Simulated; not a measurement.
# Na4O8Cr2, a composed functional: a self-consistent calculation at fixed positions

Program: an electronic-structure code (development build), plane waves with its own PAW datasets. The cell matches entry 2107101 of the Crystallography Open Database, at 1.046 times its volume per atom.

## Input

Lengths are in Å, energies in eV and positions fractional. Keys for the starting density, mixing and convergence are left out.

```yaml
crystal:
  lattice:
    - [2.97577238, 4.69615665, 0.0]
    - [2.97577238, -4.69615665, 0.0]
    - [0.0, 0.0, -7.25414317]
  atoms:
    - { symbol: Na, position: [0.1882, 0.8118, 0.75] }
    - { symbol: Na, position: [0.8118, 0.1882, 0.25] }
    - { symbol: O, position: [0.72758, 0.81244, 0.75] }
    - { symbol: O, position: [0.27242, 0.18756, 0.25] }
    - { symbol: O, position: [0.81244, 0.72758, 0.25] }
    - { symbol: O, position: [0.18756, 0.27242, 0.75] }
    - { symbol: O, position: [0.24929, 0.75071, 0.43598] }
    - { symbol: O, position: [0.75071, 0.24929, 0.93598] }
    - { symbol: O, position: [0.75071, 0.24929, 0.56402] }
    - { symbol: O, position: [0.24929, 0.75071, 0.06402] }
    - { symbol: Na, position: [0.5, 0.5, 0.0] }
    - { symbol: Na, position: [0.5, 0.5, 0.5] }
    - { symbol: Cr, position: [0.85361, 0.14639, 0.75] }
    - { symbol: Cr, position: [0.14639, 0.85361, 0.25] }
kpoints:
  mp_grid: { grid: [4, 4, 3], shift: [0.0, 0.0, 0.0] }
magnetization:
  spin_polarized: false
scf:
  occupations: { method: fermi_dirac, width: 0.1301 }
  lower_state_search: "off"
hamiltonian:
  pseudopotentials: { kind: paw }
  xc: { exchange: pbe, correlation: lyp }
basis:
  ecutwfc: 420
```

## Result

- Free energy: -17261.0919 eV per cell, -1232.9351 eV per atom (its zero depends on the PAW datasets)
- Energy extrapolated to zero smearing: -17261.0918 eV per cell
- Valence electrons: 112
- k-points at the start of the run: 14
- Spin: not polarised

Electrons near each atom are the smooth valence density's integral over a sphere (radii in Å: Na 1.40, O 0.95, Cr 1.40). The spheres may overlap, only waves up to 11 Å⁻¹ are summed, and the values aren't ionic charges.

| Atom | Electrons |
|---|---|
| Na 1 | 8.26 |
| Na 2 | 8.26 |
| O 3 | 5.66 |
| O 4 | 5.66 |
| O 5 | 5.66 |
| O 6 | 5.66 |
| O 7 | 5.67 |
| O 8 | 5.67 |
| O 9 | 5.67 |
| O 10 | 5.67 |
| Na 11 | 8.32 |
| Na 12 | 8.32 |
| Cr 13 | 16.47 |
| Cr 14 | 16.47 |

Long-wave Fourier components of the smooth valence density, as its integral over the cell times exp(-iG·r), in electrons:

| h k l | d, Å | Re | Im |
|---|---|---|---|
| 0 1 0 | 5.027 | 7.08 | 0.00 |
| 1 0 0 | 5.027 | 7.08 | 0.00 |
| 1 -1 0 | 4.696 | -4.55 | 0.00 |
| 0 1 1 | 4.132 | 12.4 | 0.00 |
| 0 1 -1 | 4.132 | -12.4 | 0.00 |
| 1 0 1 | 4.132 | -12.4 | 0.00 |
| 1 0 -1 | 4.132 | 12.4 | 0.00 |
| 1 -1 1 | 3.942 | -20.7 | 0.00 |
| 1 -1 -1 | 3.942 | 20.7 | 0.00 |
| 0 0 2 | 3.627 | -26.3 | 0.00 |
| 1 1 0 | 2.976 | 45.2 | 0.00 |
| 0 1 2 | 2.941 | -31.3 | 0.00 |
| 0 1 -2 | 2.941 | -31.3 | 0.00 |
| 1 0 2 | 2.941 | -31.3 | 0.00 |

This state isn't known to be the ground state.
